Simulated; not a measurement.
# F6Cl3, r2SCAN: a self-consistent calculation at fixed positions

Program: an electronic-structure code (development build), plane waves with its own PAW datasets. The cell is a known structure type with other elements put in, at an estimated volume. It was generated, and needn't be a real material.

## Input

Lengths are in Å, energies in eV and positions fractional. Keys for the starting density, mixing and convergence are left out.

```yaml
crystal:
  lattice:
    - [2.812243, 4.870943, 0.0]
    - [-2.812243, 4.870943, 0.0]
    - [0.0, 0.0, 6.156789]
  atoms:
    - { symbol: F, position: [0.4164, 0.8507, 0.21312] }
    - { symbol: F, position: [0.7329, 0.4164, 0.54645] }
    - { symbol: F, position: [0.8507, 0.7329, 0.87979] }
    - { symbol: F, position: [0.2671, 0.1493, 0.78688] }
    - { symbol: F, position: [0.1493, 0.5836, 0.45355] }
    - { symbol: F, position: [0.5836, 0.2671, 0.12021] }
    - { symbol: Cl, position: [0.47, 0.53, 0.3333] }
    - { symbol: Cl, position: [0.0, 0.47, 0.66663] }
    - { symbol: Cl, position: [0.53, 0.0, 0.99997] }
kpoints:
  mp_grid: { grid: [4, 4, 3], shift: [0.0, 0.0, 0.0] }
magnetization:
  spin_polarized: false
scf:
  occupations: { method: gaussian, width: 0.0514 }
  lower_state_search: "off"
hamiltonian:
  pseudopotentials: { kind: paw }
  xc: r2scan
basis:
  ecutwfc: 500
```

## Result

- Free energy: -8083.3450 eV per cell, -898.1494 eV per atom (its zero depends on the PAW datasets)
- Energy extrapolated to zero smearing: -8083.3396 eV per cell
- Valence electrons: 63
- k-points at the start of the run: 10
- Spin: not polarised

Electrons near each atom are the smooth valence density's integral over a sphere (radii in Å: F 0.96, Cl 1.28). The spheres may overlap, only waves up to 11 Å⁻¹ are summed, and the values aren't ionic charges.

| Atom | Electrons |
|---|---|
| F 1 | 6.72 |
| F 2 | 6.72 |
| F 3 | 6.72 |
| F 4 | 6.72 |
| F 5 | 6.72 |
| F 6 | 6.72 |
| Cl 7 | 6.63 |
| Cl 8 | 6.63 |
| Cl 9 | 6.63 |

Long-wave Fourier components of the smooth valence density, as its integral over the cell times exp(-iG·r), in electrons:

| h k l | d, Å | Re | Im |
|---|---|---|---|
| 0 1 0 | 4.871 | -9.74 | 0.00 |
| 1 0 0 | 4.871 | -9.74 | 0.00 |
| 1 1 0 | 4.871 | -9.74 | 0.00 |
| 0 1 1 | 3.820 | 23.4 | 0.00 |
| 0 1 -1 | 3.820 | 14.7 | 0.00 |
| 1 0 1 | 3.820 | -11.7 | 20.3 |
| 1 0 -1 | 3.820 | -7.35 | -12.7 |
| 1 1 1 | 3.820 | -7.35 | -12.7 |
| 1 1 -1 | 3.820 | -11.7 | 20.3 |
| 1 2 0 | 2.812 | -9.13 | -10.2 |
| 1 -1 0 | 2.812 | -9.13 | -10.2 |
| 2 1 0 | 2.812 | -9.13 | 10.2 |
| 0 1 2 | 2.602 | -17.1 | 0.00 |
| 0 1 -2 | 2.602 | 2.60 | 0.00 |

This state isn't known to be the ground state.
